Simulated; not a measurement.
# Sr2MoAlO6, r2SCAN: a self-consistent calculation at fixed positions

Program: an electronic-structure code (development build), plane waves with its own PAW datasets. The cell is a known structure type with other elements put in, then strained and with its atoms displaced. It was generated, and needn't be a real material.

## Input

Lengths are in Å, energies in eV and positions fractional. Keys for the starting density, mixing and convergence are left out.

```yaml
crystal:
  lattice:
    - [0.028549, 5.774126, 0.003037]
    - [5.358642, 0.029946, 0.063424]
    - [2.649129, 2.898287, -4.136033]
  atoms:
    - { symbol: Sr, position: [0.239619, 0.724653, 0.533617] }
    - { symbol: Sr, position: [0.719018, 0.214368, 0.51887] }
    - { symbol: Mo, position: [0.972798, 0.99292, 0.03829] }
    - { symbol: Al, position: [0.473987, 0.462445, 0.050491] }
    - { symbol: O, position: [0.241005, 0.25289, 0.523979] }
    - { symbol: O, position: [0.790828, 0.746217, 0.492142] }
    - { symbol: O, position: [0.212824, 0.265981, 0.998441] }
    - { symbol: O, position: [0.795484, 0.757038, 0.976235] }
    - { symbol: O, position: [0.271468, 0.749653, 0.063319] }
    - { symbol: O, position: [0.707901, 0.200631, 0.036124] }
kpoints:
  mp_grid: { grid: [4, 4, 4], shift: [0.5, 0.0, 0.5] }
magnetization:
  spin_polarized: false
scf:
  occupations: { method: cold, width: 0.1099 }
  lower_state_search: "off"
hamiltonian:
  pseudopotentials: { kind: paw }
  xc: r2scan
basis:
  ecutwfc: 500
```

## Result

- Free energy: -16041.4512 eV per cell, -1604.1451 eV per atom (its zero depends on the PAW datasets)
- Energy extrapolated to zero smearing: -16041.4474 eV per cell
- Valence electrons: 73
- k-points at the start of the run: 32
- Spin: not polarised

Electrons near each atom are the smooth valence density's integral over a sphere (radii in Å: Sr 1.40, Mo 1.40, Al 1.40, O 0.95). The spheres may overlap, only waves up to 11 Å⁻¹ are summed, and the values aren't ionic charges.

| Atom | Electrons |
|---|---|
| Sr 1 | 8.05 |
| Sr 2 | 8.01 |
| Mo 3 | 13.52 |
| Al 4 | 2.66 |
| O 5 | 5.73 |
| O 6 | 5.73 |
| O 7 | 5.79 |
| O 8 | 5.75 |
| O 9 | 5.72 |
| O 10 | 5.81 |

Long-wave Fourier components of the smooth valence density, as its integral over the cell times exp(-iG·r), in electrons:

| h k l | d, Å | Re | Im |
|---|---|---|---|
| 1 0 0 | 4.749 | 10.4 | 0.89 |
| 1 0 1 | 4.744 | 9.07 | 0.40 |
| 0 1 0 | 4.554 | 10.6 | 0.59 |
| 0 1 1 | 4.462 | 10.5 | -2.22 |
| 0 0 1 | 4.168 | 7.94 | -2.48 |
| 1 1 1 | 3.948 | 7.97 | -4.30 |
| 1 -1 0 | 3.907 | 7.79 | 2.26 |
| 1 1 0 | 2.892 | 6.48 | 8.06 |
| 2 0 1 | 2.887 | 8.94 | 0.67 |
| 1 -1 1 | 2.873 | 7.66 | 2.99 |
| 1 1 2 | 2.842 | 5.29 | -3.85 |
| 1 -1 -1 | 2.829 | 6.53 | 1.79 |
| 0 2 1 | 2.679 | 6.71 | 0.89 |
| 1 0 -1 | 2.505 | 5.29 | 1.93 |

This state isn't known to be the ground state.
